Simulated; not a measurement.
# O8Mo2Na4N, r2SCAN: a self-consistent calculation at fixed positions

Program: an electronic-structure code (development build), plane waves with its own PAW datasets. The cell is a crystal's, with a point defect. It was generated, and needn't be a real material.

## Input

Lengths are in Å, energies in eV and positions fractional. Keys for the starting density, mixing and convergence are left out.

```yaml
crystal:
  lattice:
    - [-0.009277, 4.611239, 4.615974]
    - [4.596955, -0.003682, 4.610379]
    - [4.607839, 4.616529, -0.014567]
  atoms:
    - { symbol: O, position: [0.257147, 0.275718, 0.252657] }
    - { symbol: O, position: [0.271031, 0.747687, 0.746348] }
    - { symbol: O, position: [0.256231, 0.264179, 0.701543] }
    - { symbol: O, position: [0.738007, 0.278722, 0.738269] }
    - { symbol: O, position: [0.707288, 0.272751, 0.261325] }
    - { symbol: O, position: [0.74209, 0.736945, 0.728381] }
    - { symbol: O, position: [0.261063, 0.708773, 0.267584] }
    - { symbol: O, position: [0.739857, 0.744931, 0.284941] }
    - { symbol: Mo, position: [0.384367, 0.383077, 0.36722] }
    - { symbol: Mo, position: [0.61805, 0.618092, 0.636171] }
    - { symbol: Na, position: [0.003057, 0.995906, 0.999137] }
    - { symbol: Na, position: [0.486491, 0.998957, 0.01421] }
    - { symbol: Na, position: [0.005167, 0.002274, 0.50469] }
    - { symbol: Na, position: [0.000147, 0.499786, 0.005802] }
    - { symbol: "N", position: [0.608616, 0.610494, 0.992208] }
kpoints:
  mp_grid: { grid: [4, 4, 4], shift: [0.0, 0.5, 0.5] }
magnetization:
  spin_polarized: false
scf:
  occupations: { method: fermi_dirac }
  lower_state_search: "off"
hamiltonian:
  pseudopotentials: { kind: paw }
  xc: r2scan
basis:
  ecutwfc: 500
```

## Result

- Free energy: -20826.2268 eV per cell, -1388.4151 eV per atom (its zero depends on the PAW datasets)
- Energy extrapolated to zero smearing: -20826.1637 eV per cell
- Valence electrons: 117
- k-points at the start of the run: 32
- Spin: not polarised

Electrons near each atom are the smooth valence density's integral over a sphere (radii in Å: O 0.95, Mo 1.40, Na 1.40, N 1.02). The spheres may overlap, only waves up to 11 Å⁻¹ are summed, and the values aren't ionic charges.

| Atom | Electrons |
|---|---|
| O 1 | 5.70 |
| O 2 | 5.69 |
| O 3 | 5.74 |
| O 4 | 5.71 |
| O 5 | 5.81 |
| O 6 | 5.87 |
| O 7 | 5.80 |
| O 8 | 5.66 |
| Mo 9 | 14.41 |
| Mo 10 | 13.83 |
| Na 11 | 8.37 |
| Na 12 | 8.41 |
| Na 13 | 8.35 |
| Na 14 | 8.43 |
| N 15 | 4.88 |

Long-wave Fourier components of the smooth valence density, as its integral over the cell times exp(-iG·r), in electrons:

| h k l | d, Å | Re | Im |
|---|---|---|---|
| 0 0 1 | 5.340 | 0.35 | -0.66 |
| 1 0 0 | 5.332 | -8.05 | 1.45 |
| 0 1 0 | 5.323 | -9.21 | 2.91 |
| 1 1 1 | 5.318 | 6.04 | -3.27 |
| 1 1 0 | 4.620 | 2.93 | -4.07 |
| 1 0 1 | 4.616 | -3.59 | 3.22 |
| 0 1 1 | 4.607 | -3.51 | 3.93 |
| 1 0 -1 | 3.269 | 13.9 | 0.41 |
| 0 1 -1 | 3.269 | 14.0 | 1.76 |
| 2 1 1 | 3.262 | -15.3 | 5.17 |
| 1 1 2 | 3.261 | -16.4 | -0.65 |
| 1 -1 0 | 3.260 | 20.3 | -1.05 |
| 1 2 1 | 3.255 | -15.5 | 5.31 |
| 1 1 -1 | 2.790 | -24.6 | -4.86 |

This state isn't known to be the ground state.
